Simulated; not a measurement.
# O6CdV2, PBE: a self-consistent calculation at fixed positions

Program: an electronic-structure code (development build), plane waves with its own PAW datasets. The cell is strained, with displaced atoms. It was generated, and needn't be a real material.

## Input

Lengths are in Å, energies in eV and positions fractional. Keys for the starting density, mixing and convergence are left out.

```yaml
crystal:
  lattice:
    - [0.113457, 3.587919, -0.02758]
    - [4.774392, -1.645158, 0.010994]
    - [2.703338, 0.133171, -6.512856]
  atoms:
    - { symbol: O, position: [0.303065, 0.604892, 0.562704] }
    - { symbol: O, position: [0.695473, 0.402077, 0.434925] }
    - { symbol: Cd, position: [0.987959, 0.998877, 0.998258] }
    - { symbol: V, position: [0.180356, 0.384729, 0.353461] }
    - { symbol: V, position: [0.812506, 0.621743, 0.643439] }
    - { symbol: O, position: [0.334485, 0.668708, 0.125723] }
    - { symbol: O, position: [0.665506, 0.327528, 0.88105] }
    - { symbol: O, position: [0.020361, 0.048832, 0.306281] }
    - { symbol: O, position: [0.968625, 0.954182, 0.695288] }
kpoints:
  mp_grid: { grid: [5, 4, 3], shift: [0.0, 0.5, 0.0] }
magnetization:
  spin_polarized: false
scf:
  occupations: { method: fermi_dirac }
  lower_state_search: "off"
hamiltonian:
  pseudopotentials: { kind: paw }
  xc: pbe
basis:
  ecutwfc: 420
```

## Result

- Free energy: -17487.3794 eV per cell, -1943.0422 eV per atom (its zero depends on the PAW datasets)
- Energy extrapolated to zero smearing: -17487.3793 eV per cell
- Valence electrons: 82
- k-points at the start of the run: 30
- Spin: not polarised

Electrons near each atom are the smooth valence density's integral over a sphere (radii in Å: O 0.95, Cd 1.40, V 1.40). The spheres may overlap, only waves up to 11 Å⁻¹ are summed, and the values aren't ionic charges.

| Atom | Electrons |
|---|---|
| O 1 | 5.72 |
| O 2 | 5.72 |
| Cd 3 | 18.63 |
| V 4 | 13.90 |
| V 5 | 13.66 |
| O 6 | 5.70 |
| O 7 | 5.65 |
| O 8 | 5.61 |
| O 9 | 5.61 |

Long-wave Fourier components of the smooth valence density, as its integral over the cell times exp(-iG·r), in electrons:

| h k l | d, Å | Re | Im |
|---|---|---|---|
| 0 0 1 | 6.511 | -2.17 | -0.17 |
| 0 1 1 | 4.586 | 16.4 | 0.29 |
| 0 1 0 | 4.456 | -1.96 | 0.42 |
| 1 0 0 | 3.385 | 22.8 | 1.56 |
| 0 1 2 | 3.298 | 30.5 | 0.25 |
| 1 -1 0 | 3.266 | 21.3 | 1.59 |
| 0 0 2 | 3.255 | 9.37 | 0.40 |
| 1 0 1 | 3.222 | -9.79 | 0.81 |
| 0 1 -1 | 3.157 | 30.1 | -1.11 |
| 1 -1 -1 | 3.079 | -9.10 | 0.09 |
| 1 0 -1 | 2.824 | 20.3 | 0.91 |
| 1 -1 1 | 2.782 | 20.6 | 1.29 |
| 1 0 2 | 2.560 | 3.88 | 1.68 |
| 1 1 1 | 2.468 | 16.0 | 1.15 |

This state isn't known to be the ground state.
